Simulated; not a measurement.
# CH4, a composed functional: a self-consistent calculation at fixed positions

Program: an electronic-structure code (development build), plane waves with its own PAW datasets. The system is an isolated atom, molecule or cluster in a periodic box.

## Input

Lengths are in Å, energies in eV and positions fractional. Keys for the starting density, mixing and convergence are left out.

```yaml
crystal:
  lattice:
    - [9.106206, 0.0, 0.0]
    - [0.0, 9.232591, 0.0]
    - [0.0, 0.0, 9.029715]
  atoms:
    - { symbol: C, position: [0.47666458, 0.508929612, 0.532258392] }
    - { symbol: H, position: [0.587447484, 0.488602493, 0.57208058] }
    - { symbol: H, position: [0.420542902, 0.593094911, 0.583952728] }
    - { symbol: H, position: [0.495342681, 0.526217204, 0.416047272] }
    - { symbol: H, position: [0.412552516, 0.406905089, 0.534856966] }
kpoints:
  mp_grid: { grid: [1, 1, 1], shift: [0.0, 0.0, 0.0] }
magnetization:
  spin_polarized: false
scf:
  occupations: { method: fermi_dirac }
  lower_state_search: "off"
hamiltonian:
  pseudopotentials: { kind: paw }
  xc: { exchange: pbe, correlation: lda }
basis:
  ecutwfc: 420
```

## Result

- Free energy: -323.5383 eV per cell, -64.7077 eV per atom (its zero depends on the PAW datasets)
- Energy extrapolated to zero smearing: -323.5383 eV per cell
- Valence electrons: 8
- k-points at the start of the run: 1
- Spin: not polarised

Electrons near each atom are the smooth valence density's integral over a sphere (radii in Å: C 1.06, H 0.66). The spheres may overlap, only waves up to 11 Å⁻¹ are summed, and the values aren't ionic charges.

| Atom | Electrons |
|---|---|
| C 1 | 4.65 |
| H 2 | 0.88 |
| H 3 | 0.94 |
| H 4 | 0.90 |
| H 5 | 0.86 |

Long-wave Fourier components of the smooth valence density, as its integral over the cell times exp(-iG·r), in electrons:

| h k l | d, Å | Re | Im |
|---|---|---|---|
| 0 1 0 | 9.233 | -7.27 | 0.30 |
| 1 0 0 | 9.106 | -7.17 | -1.04 |
| 0 0 1 | 9.030 | -7.13 | 1.39 |
| 1 1 0 | 6.483 | 6.57 | 0.55 |
| 1 -1 0 | 6.483 | 6.50 | 1.15 |
| 0 1 1 | 6.455 | 6.42 | -1.44 |
| 0 1 -1 | 6.455 | 6.56 | 1.00 |
| 1 0 1 | 6.412 | 6.59 | -0.23 |
| 1 0 -1 | 6.412 | 6.20 | 2.12 |
| 1 1 1 | 5.266 | -5.95 | 0.55 |
| 1 1 -1 | 5.266 | -5.77 | -1.65 |
| 1 -1 1 | 5.266 | -6.03 | -0.04 |
| 1 -1 -1 | 5.266 | -5.63 | -1.98 |
| 0 2 0 | 4.616 | 5.49 | -0.51 |

This state isn't known to be the ground state.
